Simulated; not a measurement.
# LaBi, PBE: a self-consistent calculation at fixed positions

Program: an electronic-structure code (development build), plane waves with its own PAW datasets. The cell is a known structure type with other elements put in, then strained and with its atoms displaced. It was generated, and needn't be a real material.

## Input

Lengths are in Å, energies in eV and positions fractional. Keys for the starting density, mixing and convergence are left out.

```yaml
crystal:
  lattice:
    - [0.046815, 3.292149, 3.18793]
    - [3.193739, 0.012568, 3.222177]
    - [3.221925, 3.354582, -0.015618]
  atoms:
    - { symbol: La, position: [0.006364, 0.990662, 0.003641] }
    - { symbol: Bi, position: [0.490524, 0.516249, 0.496335] }
kpoints:
  mp_grid: { grid: [5, 5, 5], shift: [0.0, 0.5, 0.0] }
magnetization:
  spin_polarized: false
scf:
  occupations: { method: fermi_dirac }
  lower_state_search: "off"
hamiltonian:
  pseudopotentials: { kind: paw }
  xc: pbe
basis:
  ecutwfc: 420
```

## Result

- Free energy: -18648.6430 eV per cell, -9324.3215 eV per atom (its zero depends on the PAW datasets)
- Energy extrapolated to zero smearing: -18648.6375 eV per cell
- Valence electrons: 26
- k-points at the start of the run: 63
- Spin: not polarised

Electrons near each atom are the smooth valence density's integral over a sphere (radii in Å: La 1.40, Bi 1.40). The spheres may overlap, only waves up to 11 Å⁻¹ are summed, and the values aren't ionic charges.

| Atom | Electrons |
|---|---|
| La 1 | 8.22 |
| Bi 2 | 13.09 |

Long-wave Fourier components of the smooth valence density, as its integral over the cell times exp(-iG·r), in electrons:

| h k l | d, Å | Re | Im |
|---|---|---|---|
| 0 0 1 | 3.777 | -4.33 | -0.36 |
| 1 1 1 | 3.754 | -4.32 | 0.17 |
| 0 1 0 | 3.735 | -4.27 | 1.33 |
| 1 0 0 | 3.683 | -4.28 | -0.80 |
| 1 0 1 | 3.316 | 13.4 | 0.44 |
| 1 1 0 | 3.212 | 12.9 | -0.28 |
| 0 1 1 | 3.184 | 12.7 | -0.52 |
| 0 1 -1 | 2.325 | 7.88 | -0.50 |
| 1 1 2 | 2.324 | 7.90 | -0.05 |
| 2 1 1 | 2.290 | 7.69 | 0.12 |
| 1 -1 0 | 2.271 | 7.50 | 0.64 |
| 1 2 1 | 2.268 | 7.50 | -0.53 |
| 1 0 -1 | 2.255 | 7.44 | 0.16 |
| 1 0 2 | 2.007 | -2.80 | -0.58 |

This state isn't known to be the ground state.
